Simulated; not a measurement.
# Mg2, PBE: a self-consistent calculation at fixed positions

Program: an electronic-structure code (development build), plane waves with its own PAW datasets. The system is an isolated atom, molecule or cluster in a periodic box.

## Input

Lengths are in Å, energies in eV and positions fractional. Keys for the starting density, mixing and convergence are left out.

```yaml
crystal:
  lattice:
    - [9.769808, 0.0, 0.0]
    - [0.0, 7.221888, 0.0]
    - [0.0, 0.0, 8.527547]
  atoms:
    - { symbol: Mg, position: [0.369327, 0.684873, 0.583584] }
    - { symbol: Mg, position: [0.358986, 0.539015, 0.965275] }
kpoints:
  mp_grid: { grid: [1, 1, 1], shift: [0.0, 0.0, 0.0] }
magnetization:
  spin_polarized: false
scf:
  occupations: { method: fermi_dirac }
  lower_state_search: "off"
hamiltonian:
  pseudopotentials: { kind: paw }
  xc: pbe
basis:
  ecutwfc: 420
```

## Result

- Free energy: -3844.5536 eV per cell, -1922.2768 eV per atom (its zero depends on the PAW datasets)
- Energy extrapolated to zero smearing: -3844.5531 eV per cell
- Valence electrons: 20
- k-points at the start of the run: 1
- Spin: not polarised

Electrons near each atom are the smooth valence density's integral over a sphere (radii in Å: Mg 1.40). The spheres may overlap, only waves up to 11 Å⁻¹ are summed, and the values aren't ionic charges.

| Atom | Electrons |
|---|---|
| Mg 1 | 8.73 |
| Mg 2 | 8.73 |

Long-wave Fourier components of the smooth valence density, as its integral over the cell times exp(-iG·r), in electrons:

| h k l | d, Å | Re | Im |
|---|---|---|---|
| 1 0 0 | 9.770 | -12.5 | -14.3 |
| 0 0 1 | 8.527 | 1.04 | 6.73 |
| 0 1 0 | 7.222 | -12.5 | 10.6 |
| 1 0 1 | 6.425 | 4.56 | -5.41 |
| 1 0 -1 | 6.425 | -5.05 | 3.20 |
| 1 1 0 | 5.808 | 15.3 | 2.31 |
| 1 -1 0 | 5.808 | 0.22 | 16.0 |
| 0 1 1 | 5.511 | -9.72 | -8.43 |
| 0 1 -1 | 5.511 | -0.79 | -1.29 |
| 2 0 0 | 4.885 | -2.29 | 16.7 |
| 1 1 1 | 4.800 | 0.04 | 12.8 |
| 1 1 -1 | 4.800 | -0.59 | 1.89 |
| 1 -1 1 | 4.800 | 0.88 | -0.15 |
| 1 -1 -1 | 4.800 | 11.9 | 1.68 |

This state isn't known to be the ground state.
